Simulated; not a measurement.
# Bi2Cl2O8, PBEsol: a self-consistent calculation at fixed positions

Program: an electronic-structure code (development build), plane waves with its own PAW datasets. The cell is a known structure type with other elements put in, at an estimated volume. It was generated, and needn't be a real material.

## Input

Lengths are in Å, energies in eV and positions fractional. Keys for the starting density, mixing and convergence are left out.

```yaml
crystal:
  lattice:
    - [0.0, 5.681292, 0.0]
    - [5.681292, 0.0, 0.0]
    - [2.840646, 2.840646, -6.262789]
  atoms:
    - { symbol: Bi, position: [0.875, 0.625, 0.75] }
    - { symbol: Bi, position: [0.125, 0.375, 0.25] }
    - { symbol: Cl, position: [0.375, 0.125, 0.75] }
    - { symbol: Cl, position: [0.625, 0.875, 0.25] }
    - { symbol: O, position: [0.15524, 0.27492, 0.91352] }
    - { symbol: O, position: [0.77492, 0.93124, 0.41352] }
    - { symbol: O, position: [0.43124, 0.81156, 0.91352] }
    - { symbol: O, position: [0.31156, 0.65524, 0.41352] }
    - { symbol: O, position: [0.84476, 0.72508, 0.08648] }
    - { symbol: O, position: [0.22508, 0.06876, 0.58648] }
    - { symbol: O, position: [0.56876, 0.18844, 0.08648] }
    - { symbol: O, position: [0.68844, 0.34476, 0.58648] }
kpoints:
  mp_grid: { grid: [4, 4, 3], shift: [0.0, 0.0, 0.0] }
magnetization:
  spin_polarized: false
scf:
  occupations: { method: fermi_dirac }
  lower_state_search: "off"
hamiltonian:
  pseudopotentials: { kind: paw }
  xc: pbesol
basis:
  ecutwfc: 420
```

## Result

- Free energy: -31068.2047 eV per cell, -2589.0171 eV per atom (its zero depends on the PAW datasets)
- Energy extrapolated to zero smearing: -31068.1798 eV per cell
- Valence electrons: 92
- k-points at the start of the run: 26
- Spin: not polarised

Electrons near each atom are the smooth valence density's integral over a sphere (radii in Å: Bi 1.40, Cl 1.28, O 0.95). The spheres may overlap, only waves up to 11 Å⁻¹ are summed, and the values aren't ionic charges.

| Atom | Electrons |
|---|---|
| Bi 1 | 12.29 |
| Bi 2 | 12.29 |
| Cl 3 | 6.44 |
| Cl 4 | 6.44 |
| O 5 | 5.44 |
| O 6 | 5.44 |
| O 7 | 5.43 |
| O 8 | 5.44 |
| O 9 | 5.44 |
| O 10 | 5.44 |
| O 11 | 5.43 |
| O 12 | 5.44 |

Long-wave Fourier components of the smooth valence density, as its integral over the cell times exp(-iG·r), in electrons:

| h k l | d, Å | Re | Im |
|---|---|---|---|
| 0 1 0 | 5.174 | -2.59 | 0.00 |
| 0 1 1 | 5.174 | -2.59 | 0.00 |
| 1 0 0 | 5.174 | 2.59 | 0.00 |
| 1 0 1 | 5.174 | -2.59 | 0.00 |
| 1 1 0 | 3.381 | -25.9 | 0.00 |
| 1 1 2 | 3.381 | 25.9 | 0.00 |
| 1 -1 1 | 3.381 | 25.9 | 0.00 |
| 1 -1 -1 | 3.381 | -25.9 | 0.00 |
| 0 1 -1 | 3.364 | -0.14 | 0.00 |
| 1 0 -1 | 3.364 | -0.14 | 0.00 |
| 0 1 2 | 3.364 | -0.14 | 0.00 |
| 1 0 2 | 3.364 | 0.14 | 0.00 |
| 0 0 2 | 3.131 | -5.92 | 0.00 |
| 0 2 1 | 2.841 | 1.23 | 0.00 |

This state isn't known to be the ground state.
